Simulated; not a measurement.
# La2O6H6, RPBE: a self-consistent calculation at fixed positions

Program: an electronic-structure code (development build), plane waves with its own PAW datasets. The cell is a known structure type with other elements put in, at an estimated volume. It was generated, and needn't be a real material.

## Input

Lengths are in Å, energies in eV and positions fractional. Keys for the starting density, mixing and convergence are left out.

```yaml
crystal:
  lattice:
    - [3.175309, 5.499793, 0.0]
    - [-3.175309, 5.499793, 0.0]
    - [0.0, 0.0, 3.635074]
  atoms:
    - { symbol: La, position: [0.6667, 0.6666, 0.25] }
    - { symbol: La, position: [0.3334, 0.3333, 0.75] }
    - { symbol: O, position: [0.6033, 0.0837, 0.25] }
    - { symbol: O, position: [0.9163, 0.687, 0.75] }
    - { symbol: O, position: [0.313, 0.6033, 0.25] }
    - { symbol: O, position: [0.3967, 0.9163, 0.75] }
    - { symbol: O, position: [0.0837, 0.313, 0.25] }
    - { symbol: O, position: [0.687, 0.3967, 0.75] }
    - { symbol: H, position: [0.7574, 0.083471, 0.25] }
    - { symbol: H, position: [0.916529, 0.840871, 0.75] }
    - { symbol: H, position: [0.159129, 0.7574, 0.25] }
    - { symbol: H, position: [0.2426, 0.916529, 0.75] }
    - { symbol: H, position: [0.083471, 0.159129, 0.25] }
    - { symbol: H, position: [0.840871, 0.2426, 0.75] }
kpoints:
  mp_grid: { grid: [4, 4, 5], shift: [0.0, 0.0, 0.5] }
magnetization:
  spin_polarized: false
scf:
  occupations: { method: fermi_dirac }
  lower_state_search: "off"
hamiltonian:
  pseudopotentials: { kind: paw }
  xc: rpbe
basis:
  ecutwfc: 420
```

## Result

- Free energy: -16040.8037 eV per cell, -1145.7717 eV per atom (its zero depends on the PAW datasets)
- Energy extrapolated to zero smearing: -16040.8037 eV per cell
- Valence electrons: 64
- k-points at the start of the run: 30
- Spin: not polarised

Electrons near each atom are the smooth valence density's integral over a sphere (radii in Å: La 1.40, O 0.95, H 0.66). The spheres may overlap, only waves up to 11 Å⁻¹ are summed, and the values aren't ionic charges.

| Atom | Electrons |
|---|---|
| La 1 | 8.32 |
| La 2 | 8.32 |
| O 3 | 5.89 |
| O 4 | 5.89 |
| O 5 | 5.89 |
| O 6 | 5.89 |
| O 7 | 5.89 |
| O 8 | 5.89 |
| H 9 | 1.05 |
| H 10 | 1.05 |
| H 11 | 1.05 |
| H 12 | 1.05 |
| H 13 | 1.05 |
| H 14 | 1.05 |

Long-wave Fourier components of the smooth valence density, as its integral over the cell times exp(-iG·r), in electrons:

| h k l | d, Å | Re | Im |
|---|---|---|---|
| 0 1 0 | 5.500 | -9.27 | 0.00 |
| 1 0 0 | 5.500 | -9.27 | 0.00 |
| 1 1 0 | 5.500 | -9.27 | 0.00 |
| 1 -1 0 | 3.175 | -2.15 | -0.01 |
| 1 2 0 | 3.175 | -2.15 | 0.00 |
| 2 1 0 | 3.175 | -2.15 | 0.00 |
| 0 1 1 | 3.033 | -0.65 | 0.00 |
| 0 1 -1 | 3.033 | 0.65 | 0.00 |
| 1 0 1 | 3.033 | -0.65 | 0.00 |
| 1 0 -1 | 3.033 | 0.65 | 0.00 |
| 1 1 1 | 3.033 | 0.65 | 0.00 |
| 1 1 -1 | 3.033 | -0.65 | 0.00 |
| 0 2 0 | 2.750 | -4.08 | 0.00 |
| 2 0 0 | 2.750 | -4.08 | 0.00 |

This state isn't known to be the ground state.
